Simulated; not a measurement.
# Ca6GeBiO2, a composed functional: a self-consistent calculation at fixed positions

Program: an electronic-structure code (development build), plane waves with its own PAW datasets. The cell is a crystal's, with a point defect. It was generated, and needn't be a real material.

## Input

Lengths are in Å, energies in eV and positions fractional. Keys for the starting density, mixing and convergence are left out.

```yaml
crystal:
  lattice:
    - [-3.462687, 3.471544, 4.8661]
    - [3.489854, -3.476598, 4.888884]
    - [3.472998, 3.486909, -4.869674]
  atoms:
    - { symbol: Ca, position: [0.328645, 0.266192, 0.036297] }
    - { symbol: Ca, position: [0.73111, 0.81067, 0.015256] }
    - { symbol: Ca, position: [0.250562, 0.272355, 0.519271] }
    - { symbol: Ca, position: [0.199812, 0.7195, 0.962137] }
    - { symbol: Ca, position: [0.758766, 0.733506, 0.515239] }
    - { symbol: Ca, position: [0.783029, 0.247325, 0.050521] }
    - { symbol: Ge, position: [0.214621, 0.809316, 0.501689] }
    - { symbol: Bi, position: [0.76008, 0.270412, 0.455103] }
    - { symbol: O, position: [0.948012, 0.021306, 0.04052] }
    - { symbol: O, position: [0.56733, 0.515146, 0.029597] }
kpoints:
  mp_grid: { grid: [3, 3, 4], shift: [0.5, 0.5, 0.0] }
magnetization:
  spin_polarized: false
scf:
  occupations: { method: cold, width: 0.0182 }
  lower_state_search: "off"
hamiltonian:
  pseudopotentials: { kind: paw }
  xc: { exchange: rpw86, correlation: none }
basis:
  ecutwfc: 420
```

## Result

- Free energy: -28644.9567 eV per cell, -2864.4957 eV per atom (its zero depends on the PAW datasets)
- Energy extrapolated to zero smearing: -28644.9563 eV per cell
- Valence electrons: 101
- k-points at the start of the run: 19
- Spin: not polarised

Electrons near each atom are the smooth valence density's integral over a sphere (radii in Å: Ca 1.40, Ge 1.40, Bi 1.40, O 0.95). The spheres may overlap, only waves up to 11 Å⁻¹ are summed, and the values aren't ionic charges.

| Atom | Electrons |
|---|---|
| Ca 1 | 8.57 |
| Ca 2 | 8.84 |
| Ca 3 | 8.54 |
| Ca 4 | 8.48 |
| Ca 5 | 8.54 |
| Ca 6 | 8.95 |
| Ge 7 | 12.78 |
| Bi 8 | 13.16 |
| O 9 | 5.78 |
| O 10 | 5.62 |

Long-wave Fourier components of the smooth valence density, as its integral over the cell times exp(-iG·r), in electrons:

| h k l | d, Å | Re | Im |
|---|---|---|---|
| 0 1 0 | 5.682 | 1.73 | -1.42 |
| 0 1 -1 | 5.668 | 8.58 | 0.01 |
| 1 0 0 | 5.662 | 3.50 | 5.40 |
| 1 0 -1 | 5.652 | -12.7 | 5.21 |
| 0 0 1 | 4.929 | 1.93 | -6.96 |
| 1 -1 0 | 4.915 | 2.22 | -5.58 |
| 1 1 -1 | 4.877 | 3.19 | 15.6 |
| 1 -1 -1 | 3.481 | 12.9 | 8.06 |
| 1 -1 1 | 3.479 | 14.0 | 8.83 |
| 1 1 0 | 3.473 | 16.6 | 2.76 |
| 0 2 -1 | 3.470 | 14.5 | -10.3 |
| 1 1 -2 | 3.462 | 12.9 | -3.02 |
| 2 0 -1 | 3.454 | 14.7 | 2.93 |
| 0 1 1 | 2.973 | -6.66 | -2.41 |

This state isn't known to be the ground state.
